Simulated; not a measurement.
# GdSe, HSE06: a self-consistent calculation at fixed positions

Program: an electronic-structure code (development build), plane waves with its own PAW datasets. The cell is strained, with displaced atoms. It was generated, and needn't be a real material.

## Input

Lengths are in Å, energies in eV and positions fractional. Keys for the starting density, mixing and convergence are left out.

```yaml
crystal:
  lattice:
    - [0.106468, 3.014125, 2.691965]
    - [3.067104, -0.006524, 2.804956]
    - [2.966612, 3.026624, 0.093968]
  atoms:
    - { symbol: Gd, position: [0.982308, 0.002035, 0.99735], spin: 7.0 }
    - { symbol: Se, position: [0.477459, 0.488927, 0.522349] }
kpoints:
  mp_grid: { grid: [3, 3, 3], shift: [0, 0, 0] }
magnetization:
  spin_polarized: true
scf:
  occupations: { method: fermi_dirac }
hamiltonian:
  pseudopotentials: { kind: paw }
  xc: hse06
basis:
  ecutwfc: 420
```

## Result

The hybrid ran on the mesh above. Its free energy and density were then corrected to a 6×5×6 mesh, by adding the change that a PBE run showed between the two meshes.

- Free energy: -14808.9760 eV per cell, -7404.4880 eV per atom (its zero depends on the PAW datasets)
- Valence electrons: 34
- k-points at the start of the run: 14
- Spin: collinear
- Total spin moment of the cell: about 7.5 μB

Electrons near each atom are the smooth valence density's integral over a sphere (radii in Å: Gd 1.40, Se 1.40). The spheres may overlap, only waves up to 11 Å⁻¹ are summed, and the values aren't ionic charges. The spin moments are the program's own, from other spheres that don't overlap.

| Atom | Electrons | Spin moment, μB |
|---|---|---|
| Gd 1 | 15.75 | 7.07 |
| Se 2 | 15.30 | -0.03 |

Long-wave Fourier components of the smooth valence density, as its integral over the cell times exp(-iG·r), in electrons:

| h k l | d, Å | Re | Im |
|---|---|---|---|
| 0 1 0 | 3.421 | -0.30 | -0.98 |
| 1 1 1 | 3.410 | -0.38 | 0.48 |
| 0 0 1 | 3.256 | -0.30 | 1.80 |
| 1 0 0 | 3.237 | -0.38 | -0.40 |
| 1 0 1 | 3.024 | 21.3 | 1.35 |
| 0 1 1 | 2.958 | 21.0 | -0.72 |
| 1 1 0 | 2.696 | 19.1 | 3.03 |
| 1 1 2 | 2.117 | 15.2 | 0.35 |
| 1 -1 0 | 2.112 | 15.2 | 1.46 |
| 1 2 1 | 2.069 | 14.7 | 1.82 |
| 0 1 -1 | 2.019 | 14.2 | 1.45 |
| 2 1 1 | 2.006 | 13.9 | 3.10 |
| 1 0 -1 | 1.924 | 13.2 | 2.65 |
| 1 -1 1 | 1.815 | -1.50 | 1.24 |

This state isn't known to be the ground state.
